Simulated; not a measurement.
# La2CdI2, a composed functional: a self-consistent calculation at fixed positions

Program: an electronic-structure code (development build), plane waves with its own PAW datasets. The cell is a stack of two films. It was generated, and needn't be a real material.

## Input

Lengths are in Å, energies in eV and positions fractional. Keys for the starting density, mixing and convergence are left out.

```yaml
crystal:
  lattice:
    - [4.021307, -0.000295, 0.007278]
    - [-0.000472, 6.331142, -0.038085]
    - [0.014404, -0.04716, 7.856189]
  atoms:
    - { symbol: La, position: [0.754604, 0.277091, 0.144123] }
    - { symbol: La, position: [0.207814, 0.799021, 0.217847] }
    - { symbol: Cd, position: [0.930502, 0.615901, 0.650565] }
    - { symbol: I, position: [0.38151, 0.829105, 0.852518] }
    - { symbol: I, position: [0.501848, 0.245883, 0.526456] }
kpoints:
  mp_grid: { grid: [5, 3, 3], shift: [0.0, 0.5, 0.0] }
magnetization:
  spin_polarized: false
scf:
  occupations: { method: fermi_dirac }
  lower_state_search: "off"
hamiltonian:
  pseudopotentials: { kind: paw }
  xc: { exchange: { pbe: 0.47, b88: 0.53 }, correlation: pbe }
basis:
  ecutwfc: 420
```

## Result

- Free energy: -35840.4072 eV per cell, -7168.0814 eV per atom (its zero depends on the PAW datasets)
- Energy extrapolated to zero smearing: -35840.3241 eV per cell
- Valence electrons: 76
- k-points at the start of the run: 23
- Spin: not polarised

Electrons near each atom are the smooth valence density's integral over a sphere (radii in Å: La 1.40, Cd 1.40, I 1.40). The spheres may overlap, only waves up to 11 Å⁻¹ are summed, and the values aren't ionic charges.

| Atom | Electrons |
|---|---|
| La 1 | 8.19 |
| La 2 | 8.22 |
| Cd 3 | 18.72 |
| I 4 | 15.17 |
| I 5 | 15.10 |

Long-wave Fourier components of the smooth valence density, as its integral over the cell times exp(-iG·r), in electrons:

| h k l | d, Å | Re | Im |
|---|---|---|---|
| 0 0 1 | 7.856 | -9.48 | 13.8 |
| 0 1 0 | 6.331 | -4.82 | 10.0 |
| 0 1 -1 | 4.958 | 26.2 | 17.5 |
| 0 1 1 | 4.901 | -4.69 | 5.14 |
| 1 0 0 | 4.021 | -5.66 | -1.48 |
| 0 0 2 | 3.928 | -3.49 | -15.4 |
| 1 0 1 | 3.585 | -0.94 | -5.68 |
| 1 0 -1 | 3.574 | -1.67 | -7.44 |
| 1 -1 0 | 3.395 | -25.3 | -24.1 |
| 1 1 0 | 3.394 | -2.04 | 3.46 |
| 0 1 -2 | 3.356 | 7.70 | -34.5 |
| 0 1 2 | 3.320 | -5.56 | -3.72 |
| 0 2 0 | 3.165 | -22.2 | -1.71 |
| 1 -1 1 | 3.127 | 0.94 | 13.4 |

This state isn't known to be the ground state.
